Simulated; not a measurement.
# Ge2Au2La, HSE06: a self-consistent calculation at fixed positions

Program: an electronic-structure code (development build), plane waves with its own PAW datasets. The cell is a known structure type with other elements put in, then strained and with its atoms displaced. It was generated, and needn't be a real material.

## Input

Lengths are in Å, energies in eV and positions fractional. Keys for the starting density, mixing and convergence are left out.

```yaml
crystal:
  lattice:
    - [0.002336, 4.315086, -0.000945]
    - [4.314764, 0.002336, -0.000804]
    - [2.159507, 2.159835, -5.139976]
  atoms:
    - { symbol: Ge, position: [0.294217, 0.380693, 0.319465] }
    - { symbol: Ge, position: [0.607067, 0.638276, 0.734465] }
    - { symbol: Au, position: [0.262948, 0.729004, 0.487481] }
    - { symbol: Au, position: [0.707998, 0.328806, 0.462596] }
    - { symbol: La, position: [0.10413, 0.068078, 0.947276] }
kpoints:
  mp_grid: { grid: [3, 3, 2], shift: [0, 0, 0] }
magnetization:
  spin_polarized: false
scf:
  occupations: { method: fermi_dirac }
hamiltonian:
  pseudopotentials: { kind: paw }
  xc: hse06
basis:
  ecutwfc: 420
```

## Result

The hybrid ran on the mesh above. Its free energy and density were then corrected to a 5×5×4 mesh, by adding the change that a PBE run showed between the two meshes.

- Free energy: -41149.4179 eV per cell, -8229.8836 eV per atom (its zero depends on the PAW datasets)
- Valence electrons: 77
- k-points at the start of the run: 10
- Spin: not polarised

Electrons near each atom are the smooth valence density's integral over a sphere (radii in Å: Ge 1.40, Au 1.40, La 1.40). The spheres may overlap, only waves up to 11 Å⁻¹ are summed, and the values aren't ionic charges.

| Atom | Electrons |
|---|---|
| Ge 1 | 14.20 |
| Ge 2 | 13.35 |
| Au 3 | 18.58 |
| Au 4 | 18.48 |
| La 5 | 8.26 |

Long-wave Fourier components of the smooth valence density, as its integral over the cell times exp(-iG·r), in electrons:

| h k l | d, Å | Re | Im |
|---|---|---|---|
| 0 0 1 | 5.139 | -30.5 | -1.42 |
| 1 0 1 | 3.979 | -1.98 | -2.22 |
| 0 1 1 | 3.979 | 1.34 | 1.87 |
| 1 0 0 | 3.978 | -12.0 | -7.83 |
| 0 1 0 | 3.978 | -18.6 | 0.04 |
| 1 1 1 | 3.053 | -1.36 | -2.79 |
| 1 -1 0 | 3.050 | 1.62 | 0.38 |
| 1 0 2 | 2.684 | 13.2 | -3.14 |
| 0 1 2 | 2.684 | 15.8 | -6.47 |
| 0 1 -1 | 2.683 | 25.6 | -3.08 |
| 1 0 -1 | 2.683 | 18.9 | 5.17 |
| 1 1 2 | 2.625 | 17.3 | 3.87 |
| 1 1 0 | 2.624 | 17.8 | -5.36 |
| 1 -1 1 | 2.623 | 17.1 | 7.21 |

This state isn't known to be the ground state.
